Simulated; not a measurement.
# BrTe4K2, a composed functional: a self-consistent calculation at fixed positions

Program: an electronic-structure code (development build), plane waves with its own PAW datasets. The cell is a crystal's, with a point defect. It was generated, and needn't be a real material.

## Input

Lengths are in Å, energies in eV and positions fractional. Keys for the starting density, mixing and convergence are left out.

```yaml
crystal:
  lattice:
    - [-4.559123, 4.574287, 3.648139]
    - [4.53845, -4.540452, 3.583156]
    - [4.176504, 4.157833, -3.607802]
  atoms:
    - { symbol: Br, position: [0.959184, 0.97597, 0.985103] }
    - { symbol: Te, position: [0.452219, 0.438211, 0.339009] }
    - { symbol: Te, position: [0.571766, 0.913855, 0.992798] }
    - { symbol: Te, position: [0.059724, 0.06748, 0.657084] }
    - { symbol: Te, position: [0.916986, 0.578163, 0.016922] }
    - { symbol: K, position: [0.023791, 0.520063, 0.539699] }
    - { symbol: K, position: [0.56589, 0.040367, 0.513074] }
kpoints:
  mp_grid: { grid: [3, 3, 3], shift: [0.5, 0.5, 0.5] }
magnetization:
  spin_polarized: false
scf:
  occupations: { method: methfessel_paxton, width: 0.0152 }
  lower_state_search: "off"
hamiltonian:
  pseudopotentials: { kind: paw }
  xc: { exchange: { b88: 0.13, rpw86: 0.87 }, correlation: lyp }
total_charge: 1
basis:
  ecutwfc: 420
```

## Result

- Free energy: -34024.8859 eV per cell, -4860.6980 eV per atom (its zero depends on the PAW datasets)
- Energy extrapolated to zero smearing: -34024.8858 eV per cell
- Valence electrons: 88
- k-points at the start of the run: 14
- Spin: not polarised

Electrons near each atom are the smooth valence density's integral over a sphere (radii in Å: Br 1.40, Te 1.40, K 1.40). The spheres may overlap, only waves up to 11 Å⁻¹ are summed, and the values aren't ionic charges.

| Atom | Electrons |
|---|---|
| Br 1 | 5.96 |
| Te 2 | 13.83 |
| Te 3 | 13.92 |
| Te 4 | 13.88 |
| Te 5 | 13.88 |
| K 6 | 7.81 |
| K 7 | 7.82 |

Long-wave Fourier components of the smooth valence density, as its integral over the cell times exp(-iG·r), in electrons:

| h k l | d, Å | Re | Im |
|---|---|---|---|
| 1 -1 0 | 6.439 | 3.24 | 1.27 |
| 0 0 1 | 5.898 | 3.26 | 1.91 |
| 1 0 0 | 5.587 | 4.69 | 6.84 |
| 1 0 -1 | 5.572 | 3.00 | -4.42 |
| 0 1 0 | 5.545 | 4.34 | 2.52 |
| 0 1 -1 | 5.538 | 4.08 | -1.14 |
| 1 -1 1 | 4.353 | -11.9 | -2.07 |
| 1 -1 -1 | 4.345 | -5.78 | 0.92 |
| 1 1 -1 | 3.615 | -28.3 | -2.79 |
| 2 -1 0 | 3.540 | 3.12 | -27.8 |
| 2 -1 -1 | 3.534 | 4.74 | -31.2 |
| 1 -2 1 | 3.509 | 4.43 | 32.6 |
| 1 -2 0 | 3.508 | 3.82 | 30.7 |
| 1 0 1 | 3.345 | 3.29 | 28.6 |

This state isn't known to be the ground state.
